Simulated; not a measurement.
# TmTl, r2SCAN: a self-consistent calculation at fixed positions

Program: an electronic-structure code (development build), plane waves with its own PAW datasets. The cell is a known structure type with other elements put in, then strained and with its atoms displaced. It was generated, and needn't be a real material.

## Input

Lengths are in Å, energies in eV and positions fractional. Keys for the starting density, mixing and convergence are left out.

```yaml
crystal:
  lattice:
    - [3.788061, -0.081686, 0.026613]
    - [-0.081686, 3.859673, -0.025025]
    - [0.026613, -0.025025, 4.034144]
  atoms:
    - { symbol: Tm, position: [0.462775, 0.546637, 0.497358] }
    - { symbol: Tl, position: [0.030664, 0.97232, 0.058689] }
kpoints:
  mp_grid: { grid: [5, 5, 5], shift: [0.5, 0.5, 0.0] }
magnetization:
  spin_polarized: false
scf:
  occupations: { method: gaussian, width: 0.0776 }
  lower_state_search: standard
hamiltonian:
  pseudopotentials: { kind: paw }
  xc: r2scan
basis:
  ecutwfc: 500
```

## Result

- Free energy: -24381.2462 eV per cell, -12190.6231 eV per atom (its zero depends on the PAW datasets)
- Energy extrapolated to zero smearing: -24381.2154 eV per cell
- Valence electrons: 36
- k-points at the start of the run: 63
- Spin: not polarised

Electrons near each atom are the smooth valence density's integral over a sphere (radii in Å: Tm 1.40, Tl 1.40). The spheres may overlap, only waves up to 11 Å⁻¹ are summed, and the values aren't ionic charges.

| Atom | Electrons |
|---|---|
| Tm 1 | 20.82 |
| Tl 2 | 11.40 |

Long-wave Fourier components of the smooth valence density, as its integral over the cell times exp(-iG·r), in electrons:

| h k l | d, Å | Re | Im |
|---|---|---|---|
| 0 0 1 | 4.034 | -9.72 | -3.57 |
| 0 1 0 | 3.857 | -8.45 | 6.68 |
| 1 0 0 | 3.785 | -8.74 | -5.76 |
| 0 1 -1 | 2.805 | 19.9 | -1.33 |
| 1 0 1 | 2.779 | 19.9 | 0.39 |
| 0 1 1 | 2.771 | 20.6 | -5.33 |
| 1 -1 0 | 2.761 | 18.8 | 5.32 |
| 1 0 -1 | 2.742 | 20.7 | 4.32 |
| 1 1 0 | 2.646 | 20.5 | -0.97 |
| 1 -1 1 | 2.298 | -7.89 | -10.1 |
| 1 -1 -1 | 2.259 | -6.83 | -6.42 |
| 1 1 1 | 2.213 | -8.76 | -1.14 |
| 1 1 -1 | 2.212 | -8.68 | 2.51 |
| 0 0 2 | 2.017 | 14.7 | -2.19 |

This state isn't known to be the ground state.
